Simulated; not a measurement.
# FeNiO2, PBE: a self-consistent calculation at fixed positions

Program: an electronic-structure code (development build), plane waves with its own PAW datasets. The cell is a known structure type with other elements put in, at an estimated volume. It was generated, and needn't be a real material.

## Input

Lengths are in Å, energies in eV and positions fractional. Keys for the starting density, mixing and convergence are left out.

```yaml
crystal:
  lattice:
    - [0.66779525, -2.70856108, 0.0]
    - [0.66779525, -1.2719552, -2.39132632]
    - [5.15904715, 2.70856108, 0.0]
  atoms:
    - { symbol: Fe, position: [0.0, 0.0, 0.0], spin: 4, spin_axis: [0.88539, 0.46484, 0.0] }
    - { symbol: Ni, position: [0.0, 0.5, 0.5], spin: -2, spin_axis: [0.88539, 0.46484, 0.0] }
    - { symbol: O, position: [0.222, 0.889, 0.333] }
    - { symbol: O, position: [0.778, 0.111, 0.667] }
kpoints:
  mp_grid: { grid: [8, 7, 3], shift: [0.0, 0.0, 0.5] }
magnetization:
  noncollinear: true
  spin_orbit: false
scf:
  occupations: { method: fermi_dirac }
hamiltonian:
  pseudopotentials: { kind: paw }
  xc: pbe
basis:
  ecutwfc: 420
```

## Result

- Free energy: -11452.6271 eV per cell, -2863.1568 eV per atom (its zero depends on the PAW datasets)
- Energy extrapolated to zero smearing: -11452.5789 eV per cell
- Valence electrons: 46
- k-points at the start of the run: 85
- Spin: spinor wavefunctions
- Total spin moment of the cell: about (1.6, 0.9, 0.0) μB

Electrons near each atom are the smooth valence density's integral over a sphere (radii in Å: Fe 1.40, Ni 1.38, O 0.95). The spheres may overlap, only waves up to 11 Å⁻¹ are summed, and the values aren't ionic charges. The spin moments are the program's own, under a smooth weight round each atom that overlaps its neighbours', so an atom can show some of a neighbour's spin and they needn't add up to the total.

| Atom | Electrons | Spin moment (x, y, z), μB |
|---|---|---|
| Fe 1 | 15.98 | 2.31, 1.21, 0.00 |
| Ni 2 | 19.34 | -0.69, -0.36, 0.00 |
| O 3 | 5.81 | -0.01, -0.01, 0.00 |
| O 4 | 5.81 | -0.01, -0.01, 0.00 |

Long-wave Fourier components of the smooth valence density, as its integral over the cell times exp(-iG·r), in electrons:

| h k l | d, Å | Re | Im |
|---|---|---|---|
| 0 0 1 | 5.600 | -7.51 | 0.00 |
| 0 0 2 | 2.800 | 19.7 | 0.00 |
| 0 1 0 | 2.391 | 3.50 | 0.00 |
| 1 0 -1 | 2.391 | 3.51 | 0.00 |
| 1 1 0 | 2.391 | 3.50 | 0.00 |
| 0 1 1 | 2.322 | 22.5 | 0.00 |
| 1 0 0 | 2.322 | 22.5 | 0.00 |
| 1 1 -1 | 2.322 | 22.5 | 0.00 |
| 1 1 1 | 2.094 | 13.6 | 0.00 |
| 1 0 -2 | 2.094 | 13.6 | 0.00 |
| 0 1 -1 | 2.094 | 13.6 | 0.00 |
| 1 0 1 | 1.962 | -7.58 | 0.00 |
| 0 1 2 | 1.962 | -7.58 | 0.00 |
| 1 1 -2 | 1.962 | -7.59 | 0.00 |

This state isn't known to be the ground state.
